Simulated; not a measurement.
# Cd4P6Pb2, PBE: a self-consistent calculation at fixed positions

Program: an electronic-structure code (development build), plane waves with its own PAW datasets. The cell is a known structure type with other elements put in, at an estimated volume. It was generated, and needn't be a real material.

## Input

Lengths are in Å, energies in eV and positions fractional. Keys for the starting density, mixing and convergence are left out.

```yaml
crystal:
  lattice:
    - [3.998848, 4.547765, 0.0]
    - [3.998848, -4.547765, 0.0]
    - [1.393245, 0.0, -7.408979]
  atoms:
    - { symbol: Cd, position: [0.3895, 0.1007, 0.71] }
    - { symbol: Cd, position: [0.8993, 0.6105, 0.79] }
    - { symbol: Cd, position: [0.6105, 0.8993, 0.29] }
    - { symbol: Cd, position: [0.1007, 0.3895, 0.21] }
    - { symbol: P, position: [0.1715, 0.0771, 0.0307] }
    - { symbol: P, position: [0.9229, 0.8285, 0.4693] }
    - { symbol: P, position: [0.8285, 0.9229, 0.9693] }
    - { symbol: P, position: [0.0771, 0.1715, 0.5307] }
    - { symbol: P, position: [0.7905, 0.2095, 0.75] }
    - { symbol: P, position: [0.2095, 0.7905, 0.25] }
    - { symbol: Pb, position: [0.3736, 0.6264, 0.75] }
    - { symbol: Pb, position: [0.6264, 0.3736, 0.25] }
kpoints:
  mp_grid: { grid: [3, 3, 3], shift: [0.5, 0.5, 0.5] }
magnetization:
  spin_polarized: false
scf:
  occupations: { method: gaussian, width: 0.1909 }
  lower_state_search: "off"
hamiltonian:
  pseudopotentials: { kind: paw }
  xc: pbe
basis:
  ecutwfc: 420
```

## Result

- Free energy: -61362.7255 eV per cell, -5113.5605 eV per atom (its zero depends on the PAW datasets)
- Energy extrapolated to zero smearing: -61362.6719 eV per cell
- Valence electrons: 138
- k-points at the start of the run: 10
- Spin: not polarised

Electrons near each atom are the smooth valence density's integral over a sphere (radii in Å: Cd 1.40, P 1.39, Pb 1.40). The spheres may overlap, only waves up to 11 Å⁻¹ are summed, and the values aren't ionic charges.

| Atom | Electrons |
|---|---|
| Cd 1 | 18.91 |
| Cd 2 | 18.91 |
| Cd 3 | 18.91 |
| Cd 4 | 18.91 |
| P 5 | 4.60 |
| P 6 | 4.60 |
| P 7 | 4.60 |
| P 8 | 4.60 |
| P 9 | 4.62 |
| P 10 | 4.62 |
| Pb 11 | 11.99 |
| Pb 12 | 11.99 |

Long-wave Fourier components of the smooth valence density, as its integral over the cell times exp(-iG·r), in electrons:

| h k l | d, Å | Re | Im |
|---|---|---|---|
| 0 1 0 | 5.947 | -2.59 | 0.00 |
| 1 0 0 | 5.947 | -2.59 | 0.00 |
| 0 1 1 | 4.991 | -20.4 | 0.00 |
| 1 0 1 | 4.991 | 20.4 | 0.00 |
| 1 -1 0 | 4.548 | -11.3 | 0.00 |
| 1 0 -1 | 4.350 | 0.79 | 0.00 |
| 0 1 -1 | 4.350 | -0.79 | 0.00 |
| 1 1 0 | 3.930 | -38.0 | 0.00 |
| 1 -1 1 | 3.876 | 36.0 | 0.00 |
| 1 -1 -1 | 3.876 | -36.0 | 0.00 |
| 0 0 2 | 3.704 | -67.0 | 0.00 |
| 1 0 2 | 3.362 | -4.19 | 0.00 |
| 0 1 2 | 3.362 | -4.19 | 0.00 |
| 1 1 2 | 2.985 | 24.4 | 0.00 |

This state isn't known to be the ground state.
